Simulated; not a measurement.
# NiO2H2, r2SCAN: a self-consistent calculation at fixed positions

Program: an electronic-structure code (development build), plane waves with its own PAW datasets. The cell is strained, with displaced atoms. It was generated, and needn't be a real material.

## Input

Lengths are in Å, energies in eV and positions fractional. Keys for the starting density, mixing and convergence are left out.

```yaml
crystal:
  lattice:
    - [3.06655, -0.013777, -0.007729]
    - [-1.545206, 2.748175, -0.014655]
    - [-0.011386, -0.031502, 4.599256]
  atoms:
    - { symbol: Ni, position: [0.030803, 0.00243, 0.003641], spin: 2.0 }
    - { symbol: O, position: [0.362547, 0.664172, 0.204217], spin: 0.0 }
    - { symbol: O, position: [0.647885, 0.310765, 0.787445], spin: 0.0 }
    - { symbol: H, position: [0.351295, 0.658456, 0.45759], spin: 0.0 }
    - { symbol: H, position: [0.673678, 0.338909, 0.557857], spin: 0.0 }
kpoints:
  mp_grid: { grid: [7, 7, 4], shift: [0.5, 0.5, 0.0] }
magnetization:
  spin_polarized: true
  magnetic_field: -49.56
scf:
  occupations: { method: gaussian, width: 0.043 }
hamiltonian:
  pseudopotentials: { kind: paw }
  xc: r2scan
basis:
  ecutwfc: 500
```

## Result

- Free energy: -7013.7015 eV per cell, -1402.7403 eV per atom (its zero depends on the PAW datasets)
- Energy extrapolated to zero smearing: -7013.7015 eV per cell
- Valence electrons: 32
- k-points at the start of the run: 99
- Spin: collinear
- Total spin moment of the cell: about -2.0 μB

Electrons near each atom are the smooth valence density's integral over a sphere (radii in Å: Ni 1.38, O 0.95, H 0.66). The spheres may overlap, only waves up to 11 Å⁻¹ are summed, and the values aren't ionic charges. The spin moments are the program's own, from other spheres that don't overlap.

| Atom | Electrons | Spin moment, μB |
|---|---|---|
| Ni 1 | 17.85 | -1.64 |
| O 2 | 5.76 | -0.10 |
| O 3 | 5.83 | -0.07 |
| H 4 | 0.68 | 0.00 |
| H 5 | 0.85 | 0.00 |

Long-wave Fourier components of the smooth valence density, as the integral over the cell of the density times exp(-iG·r), in electrons:

| h k l | d, Å | Re | Im |
|---|---|---|---|
| 0 0 1 | 4.599 | 17.0 | -0.21 |
| 0 1 0 | 2.741 | 8.69 | -0.51 |
| 1 -1 0 | 2.686 | 8.71 | -1.86 |
| 1 0 0 | 2.666 | 6.88 | -2.22 |
| 0 1 -1 | 2.369 | 4.78 | -0.27 |
| 0 1 1 | 2.341 | 17.8 | 0.10 |
| 1 -1 1 | 2.322 | 17.6 | -2.90 |
| 1 0 -1 | 2.318 | 16.4 | -2.25 |
| 1 -1 -1 | 2.317 | 4.58 | -0.83 |
| 0 0 2 | 2.299 | 5.85 | -0.92 |
| 1 0 1 | 2.296 | 4.98 | -2.50 |
| 0 1 -2 | 1.774 | 9.25 | 0.29 |
| 1 0 -2 | 1.751 | 13.3 | -1.78 |
| 0 1 2 | 1.750 | 12.8 | 0.01 |

This state isn't known to be the ground state.
